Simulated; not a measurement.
# O8Re2Bi2, PBE: a self-consistent calculation at fixed positions

Program: an electronic-structure code (development build), plane waves with its own PAW datasets. The cell is strained, with displaced atoms. It was generated, and needn't be a real material.

## Input

Lengths are in Å, energies in eV and positions fractional. Keys for the starting density, mixing and convergence are left out.

```yaml
crystal:
  lattice:
    - [3.909622, -0.010296, 0.004989]
    - [1.974811, -7.611017, 0.006804]
    - [-0.007191, 0.003198, -5.6107]
  atoms:
    - { symbol: O, position: [0.147828, 0.641687, 0.541804] }
    - { symbol: O, position: [0.817076, 0.356274, 0.032073] }
    - { symbol: O, position: [0.809937, 0.378516, 0.475783] }
    - { symbol: O, position: [0.182139, 0.606458, 0.981489] }
    - { symbol: Re, position: [0.112136, 0.82675, 0.766018] }
    - { symbol: Re, position: [0.914549, 0.166948, 0.235649] }
    - { symbol: Bi, position: [0.311691, 0.369144, 0.7457] }
    - { symbol: Bi, position: [0.713284, 0.628285, 0.272997] }
    - { symbol: O, position: [0.604298, 0.816174, 0.789429] }
    - { symbol: O, position: [0.402992, 0.178309, 0.24328] }
    - { symbol: O, position: [0.053614, 0.01992, 0.987445] }
    - { symbol: O, position: [0.993174, 0.030529, 0.471966] }
kpoints:
  mp_grid: { grid: [5, 3, 3], shift: [0.5, 0.0, 0.5] }
magnetization:
  spin_polarized: false
scf:
  occupations: { method: fermi_dirac }
  lower_state_search: "off"
hamiltonian:
  pseudopotentials: { kind: paw }
  xc: pbe
basis:
  ecutwfc: 420
```

## Result

- Free energy: -51064.2564 eV per cell, -4255.3547 eV per atom (its zero depends on the PAW datasets)
- Energy extrapolated to zero smearing: -51064.1802 eV per cell
- Valence electrons: 108
- k-points at the start of the run: 23
- Spin: not polarised

Electrons near each atom are the smooth valence density's integral over a sphere (radii in Å: O 0.95, Re 1.40, Bi 1.40). The spheres may overlap, only waves up to 11 Å⁻¹ are summed, and the values aren't ionic charges.

| Atom | Electrons |
|---|---|
| O 1 | 5.75 |
| O 2 | 5.78 |
| O 3 | 5.68 |
| O 4 | 5.65 |
| Re 5 | 14.21 |
| Re 6 | 15.35 |
| Bi 7 | 12.58 |
| Bi 8 | 12.58 |
| O 9 | 5.72 |
| O 10 | 5.75 |
| O 11 | 5.84 |
| O 12 | 5.85 |

Long-wave Fourier components of the smooth valence density, as its integral over the cell times exp(-iG·r), in electrons:

| h k l | d, Å | Re | Im |
|---|---|---|---|
| 0 1 0 | 7.606 | -4.91 | -2.06 |
| 0 0 1 | 5.611 | 2.10 | -0.38 |
| 0 1 -1 | 4.518 | 18.8 | 0.55 |
| 0 1 1 | 4.513 | -13.4 | -1.75 |
| 0 2 0 | 3.803 | -9.55 | -3.62 |
| 1 1 0 | 3.791 | 15.7 | -2.71 |
| 1 0 0 | 3.782 | 20.6 | -1.56 |
| 0 2 -1 | 3.150 | 33.6 | 3.33 |
| 0 2 1 | 3.146 | -34.9 | 0.59 |
| 1 1 -1 | 3.145 | 21.3 | -1.53 |
| 1 0 -1 | 3.139 | -23.0 | -1.03 |
| 1 1 1 | 3.137 | -19.1 | 0.06 |
| 1 0 1 | 3.133 | 22.7 | -4.79 |
| 1 2 0 | 3.104 | 8.82 | -6.86 |

This state isn't known to be the ground state.
